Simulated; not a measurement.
# C2B4Li4Si, r2SCAN: a self-consistent calculation at fixed positions

Program: an electronic-structure code (development build), plane waves with its own PAW datasets. The cell is a crystal's, with a point defect. It was generated, and needn't be a real material.

## Input

Lengths are in Å, energies in eV and positions fractional. Keys for the starting density, mixing and convergence are left out.

```yaml
crystal:
  lattice:
    - [4.343045, 0.021694, -0.033854]
    - [0.021694, 4.266587, -0.03747]
    - [-0.058119, -0.064327, 7.502586]
  atoms:
    - { symbol: C, position: [0.045992, 0.479739, 0.216008] }
    - { symbol: C, position: [0.506676, 0.993332, 0.770679] }
    - { symbol: B, position: [0.234522, 0.503965, 0.046354] }
    - { symbol: B, position: [0.500691, 0.775418, 0.9431] }
    - { symbol: B, position: [0.729033, 0.507493, 0.04745] }
    - { symbol: B, position: [0.470315, 0.274264, 0.963945] }
    - { symbol: Li, position: [0.980364, 0.024678, 0.503577] }
    - { symbol: Li, position: [0.504905, 0.52059, 0.487975] }
    - { symbol: Li, position: [0.502769, 0.006181, 0.20038] }
    - { symbol: Li, position: [0.006745, 0.48264, 0.780097] }
    - { symbol: Si, position: [0.185355, 0.974391, 0.948343] }
kpoints:
  mp_grid: { grid: [4, 4, 3], shift: [0.0, 0.0, 0.0] }
magnetization:
  spin_polarized: false
scf:
  occupations: { method: fermi_dirac }
  lower_state_search: "off"
hamiltonian:
  pseudopotentials: { kind: paw }
  xc: r2scan
total_charge: 1
basis:
  ecutwfc: 500
```

## Result

- Free energy: -2583.0224 eV per cell, -234.8202 eV per atom (its zero depends on the PAW datasets)
- Energy extrapolated to zero smearing: -2582.9775 eV per cell
- Valence electrons: 35
- k-points at the start of the run: 26
- Spin: not polarised

Electrons near each atom are the smooth valence density's integral over a sphere (radii in Å: C 1.06, B 1.15, Li 1.40, Si 1.40). The spheres may overlap, only waves up to 11 Å⁻¹ are summed, and the values aren't ionic charges.

| Atom | Electrons |
|---|---|
| C 1 | 3.60 |
| C 2 | 3.69 |
| B 3 | 3.63 |
| B 4 | 3.78 |
| B 5 | 3.09 |
| B 6 | 3.69 |
| Li 7 | 2.29 |
| Li 8 | 2.24 |
| Li 9 | 2.91 |
| Li 10 | 2.71 |
| Si 11 | 4.59 |

Long-wave Fourier components of the smooth valence density, as its integral over the cell times exp(-iG·r), in electrons:

| h k l | d, Å | Re | Im |
|---|---|---|---|
| 0 0 1 | 7.501 | 10.7 | 0.98 |
| 1 0 0 | 4.343 | -3.48 | -2.88 |
| 0 1 0 | 4.266 | -1.73 | -0.17 |
| 1 0 -1 | 3.784 | -2.84 | 0.04 |
| 0 0 2 | 3.751 | 2.32 | 0.40 |
| 0 1 -1 | 3.736 | -1.24 | -3.48 |
| 1 0 1 | 3.733 | -3.29 | -4.53 |
| 0 1 1 | 3.681 | -2.40 | 3.83 |
| 1 1 0 | 3.058 | -4.54 | -0.92 |
| 1 -1 0 | 3.028 | -4.00 | 1.05 |
| 1 0 -2 | 2.860 | -2.61 | 0.60 |
| 1 1 -1 | 2.855 | -5.81 | -0.12 |
| 0 1 -2 | 2.841 | -0.89 | -0.61 |
| 1 0 2 | 2.817 | -1.60 | -0.89 |

This state isn't known to be the ground state.
